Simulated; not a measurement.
# N9Ho3, r2SCAN +U: a self-consistent calculation at fixed positions

Program: an electronic-structure code (development build), plane waves with its own PAW datasets. The cell is a slab in vacuum. It was generated, and needn't be a real material.

## Input

Lengths are in Å, energies in eV and positions fractional. Keys for the starting density, mixing and convergence are left out.

```yaml
crystal:
  lattice:
    - [7.864348, 0.0, 0.0]
    - [-1.226179, 4.71928, 0.0]
    - [0.0, 0.0, 19.091679]
  atoms:
    - { symbol: "N", position: [0.480348, 0.62558, 0.057599] }
    - { symbol: "N", position: [0.210853, 0.74004, 0.076939] }
    - { symbol: "N", position: [0.204581, 0.239862, 0.07293] }
    - { symbol: "N", position: [0.181043, 0.982119, 0.187355] }
    - { symbol: "N", position: [0.746225, 0.489432, 0.040799] }
    - { symbol: "N", position: [0.704357, 0.732662, 0.152974] }
    - { symbol: "N", position: [0.748918, 0.007104, 0.039201] }
    - { symbol: Ho, position: [0.925449, 0.351013, 0.165502] }
    - { symbol: Ho, position: [0.351632, 0.557544, 0.197637] }
    - { symbol: Ho, position: [0.523292, 0.132853, 0.134977] }
    - { symbol: "N", position: [0.988742, 0.373348, 0.020059] }
    - { symbol: "N", position: [0.96732, 0.888092, 0.096054] }
kpoints:
  mp_grid: { grid: [3, 4, 1], shift: [0.0, 0.5, 0.0] }
magnetization:
  spin_polarized: false
scf:
  occupations: { method: methfessel_paxton, width: 0.0105 }
hamiltonian:
  pseudopotentials: { kind: paw }
  xc: r2scan
  hubbard:
    projectors: all-electron-ortho-atomic
    sites: [{ species: Ho, l: f, u_eff: 7.3 }]
basis:
  ecutwfc: 500
```

## Result

- Free energy: -37408.6699 eV per cell, -3117.3892 eV per atom (its zero depends on the PAW datasets)
- Energy extrapolated to zero smearing: -37408.6698 eV per cell
- Valence electrons: 108
- k-points at the start of the run: 6
- Spin: not polarised

Electrons near each atom are the smooth valence density's integral over a sphere (radii in Å: N 1.02, Ho 1.40). The spheres may overlap, only waves up to 11 Å⁻¹ are summed, and the values aren't ionic charges.

| Atom | Electrons |
|---|---|
| N 1 | 4.20 |
| N 2 | 4.18 |
| N 3 | 4.17 |
| N 4 | 4.37 |
| N 5 | 4.14 |
| N 6 | 4.35 |
| N 7 | 4.14 |
| Ho 8 | 18.61 |
| Ho 9 | 18.75 |
| Ho 10 | 18.70 |
| N 11 | 4.10 |
| N 12 | 4.18 |

Eigenvalues of the Hubbard occupation matrices (for one spin):

- Ho 8 4f: 0.01 0.16 1.00 1.00 1.00 1.00 1.00
- Ho 9 4f: 0.01 0.17 1.00 1.00 1.00 1.00 1.00
- Ho 10 4f: 0.01 0.10 1.00 1.00 1.00 1.00 1.00

Long-wave Fourier components of the smooth valence density, as its integral over the cell times exp(-iG·r), in electrons:

| h k l | d, Å | Re | Im |
|---|---|---|---|
| 0 0 1 | 19.092 | 67.8 | -73.4 |
| 0 0 2 | 9.546 | -8.52 | -78.1 |
| 1 0 0 | 7.612 | -5.64 | -2.69 |
| 1 0 1 | 7.070 | -8.00 | 10.5 |
| 1 0 -1 | 7.070 | 5.16 | -3.11 |
| 0 0 3 | 6.364 | -44.6 | -25.3 |
| 1 0 2 | 5.951 | 5.63 | 17.7 |
| 1 0 -2 | 5.951 | 5.99 | 5.49 |
| 1 0 3 | 4.882 | 17.9 | 6.74 |
| 1 0 -3 | 4.882 | -1.89 | 5.46 |
| 0 0 4 | 4.773 | -21.5 | 18.5 |
| 0 1 0 | 4.719 | -13.1 | -12.9 |
| 0 1 1 | 4.581 | -13.3 | 1.94 |
| 0 1 -1 | 4.581 | 4.67 | -19.6 |

This state isn't known to be the ground state.
